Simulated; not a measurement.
# B4Yb4, a composed functional: a self-consistent calculation at fixed positions

Program: an electronic-structure code (development build), plane waves with its own PAW datasets. The cell is a known structure type with other elements put in, then strained and with its atoms displaced. It was generated, and needn't be a real material.

## Input

Lengths are in Å, energies in eV and positions fractional. Keys for the starting density, mixing and convergence are left out.

```yaml
crystal:
  lattice:
    - [7.292765, -0.047131, -0.069854]
    - [-0.023185, 3.457591, 0.068551]
    - [-0.050753, 0.101248, 5.379508]
  atoms:
    - { symbol: B, position: [0.041436, 0.237527, 0.636853] }
    - { symbol: B, position: [0.477515, 0.72936, 0.131305] }
    - { symbol: B, position: [0.548201, 0.280162, 0.860823] }
    - { symbol: B, position: [0.960278, 0.769717, 0.370828] }
    - { symbol: Yb, position: [0.179744, 0.262483, 0.133077] }
    - { symbol: Yb, position: [0.330968, 0.770104, 0.614171] }
    - { symbol: Yb, position: [0.681828, 0.230495, 0.400983] }
    - { symbol: Yb, position: [0.809637, 0.759924, 0.846439] }
kpoints:
  mp_grid: { grid: [3, 5, 4], shift: [0.5, 0.5, 0.5] }
magnetization:
  spin_polarized: false
scf:
  occupations: { method: gaussian, width: 0.0237 }
  lower_state_search: "off"
hamiltonian:
  pseudopotentials: { kind: paw }
  xc: { exchange: { rpbe: 0.41, pbe: 0.59 }, correlation: pbe }
basis:
  ecutwfc: 420
```

## Result

- Free energy: -55822.9320 eV per cell, -6977.8665 eV per atom (its zero depends on the PAW datasets)
- Energy extrapolated to zero smearing: -55822.9295 eV per cell
- Valence electrons: 108
- k-points at the start of the run: 30
- Spin: not polarised

Electrons near each atom are the smooth valence density's integral over a sphere (radii in Å: B 1.15, Yb 1.40). The spheres may overlap, only waves up to 11 Å⁻¹ are summed, and the values aren't ionic charges.

| Atom | Electrons |
|---|---|
| B 1 | 2.49 |
| B 2 | 2.46 |
| B 3 | 2.54 |
| B 4 | 2.49 |
| Yb 5 | 22.09 |
| Yb 6 | 22.13 |
| Yb 7 | 22.18 |
| Yb 8 | 22.18 |

Long-wave Fourier components of the smooth valence density, as its integral over the cell times exp(-iG·r), in electrons:

| h k l | d, Å | Re | Im |
|---|---|---|---|
| 1 0 0 | 7.291 | -2.44 | 1.81 |
| 0 0 1 | 5.376 | -6.88 | 3.41 |
| 1 0 -1 | 4.366 | 24.4 | -1.08 |
| 1 0 1 | 4.289 | 11.5 | -4.66 |
| 2 0 0 | 3.646 | -40.0 | -0.53 |
| 0 1 0 | 3.455 | 3.91 | 0.03 |
| 1 -1 0 | 3.138 | -0.09 | 4.45 |
| 1 1 0 | 3.107 | -2.38 | -0.14 |
| 2 0 -1 | 3.044 | 34.9 | -1.24 |
| 2 0 1 | 2.991 | -31.7 | -4.45 |
| 0 1 1 | 2.959 | -45.0 | 1.18 |
| 0 1 -1 | 2.857 | 36.6 | -2.49 |
| 1 -1 -1 | 2.762 | 36.6 | 0.78 |
| 1 1 1 | 2.722 | -35.5 | 0.12 |

This state isn't known to be the ground state.
